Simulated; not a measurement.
# GeI3Re, r2SCAN: a self-consistent calculation at fixed positions

Program: an electronic-structure code (development build), plane waves with its own PAW datasets. The cell is a known structure type with other elements put in, at an estimated volume. It was generated, and needn't be a real material.

## Input

Lengths are in Å, energies in eV and positions fractional. Keys for the starting density, mixing and convergence are left out.

```yaml
crystal:
  lattice:
    - [6.19979833, 0.0, 0.0]
    - [0.0, 6.19979833, 0.0]
    - [0.0, 0.0, 6.19979833]
  atoms:
    - { symbol: Ge, position: [0.5, 0.5, 0.5] }
    - { symbol: I, position: [0.0, 0.5, 0.5] }
    - { symbol: I, position: [0.5, 0.0, 0.5] }
    - { symbol: I, position: [0.5, 0.5, 0.0] }
    - { symbol: Re, position: [0.0, 0.0, 0.0] }
kpoints:
  mp_grid: { grid: [3, 3, 3], shift: [0.5, 0.5, 0.5] }
magnetization:
  spin_polarized: false
scf:
  occupations: { method: fermi_dirac }
  lower_state_search: "off"
hamiltonian:
  pseudopotentials: { kind: paw }
  xc: r2scan
basis:
  ecutwfc: 500
```

## Result

- Free energy: -37757.2586 eV per cell, -7551.4517 eV per atom (its zero depends on the PAW datasets)
- Energy extrapolated to zero smearing: -37757.0473 eV per cell
- Valence electrons: 80
- k-points at the start of the run: 4
- Spin: not polarised

Electrons near each atom are the smooth valence density's integral over a sphere (radii in Å: Ge 1.40, I 1.40, Re 1.40). The spheres may overlap, only waves up to 11 Å⁻¹ are summed, and the values aren't ionic charges.

| Atom | Electrons |
|---|---|
| Ge 1 | 12.26 |
| I 2 | 15.02 |
| I 3 | 15.02 |
| I 4 | 15.02 |
| Re 5 | 12.79 |

Long-wave Fourier components of the smooth valence density, as its integral over the cell times exp(-iG·r), in electrons:

| h k l | d, Å | Re | Im |
|---|---|---|---|
| 0 0 1 | 6.200 | -14.5 | 0.00 |
| 0 1 0 | 6.200 | -14.5 | 0.00 |
| 1 0 0 | 6.200 | -14.5 | 0.00 |
| 0 1 1 | 4.384 | 8.96 | 0.00 |
| 0 1 -1 | 4.384 | 8.96 | 0.00 |
| 1 0 1 | 4.384 | 8.96 | 0.00 |
| 1 0 -1 | 4.384 | 8.96 | 0.00 |
| 1 1 0 | 4.384 | 8.96 | 0.00 |
| 1 -1 0 | 4.384 | 8.96 | 0.00 |
| 1 1 1 | 3.579 | 33.8 | 0.00 |
| 1 1 -1 | 3.579 | 33.8 | 0.00 |
| 1 -1 1 | 3.579 | 33.8 | 0.00 |
| 1 -1 -1 | 3.579 | 33.8 | 0.00 |
| 0 0 2 | 3.100 | 49.3 | 0.00 |

This state isn't known to be the ground state.
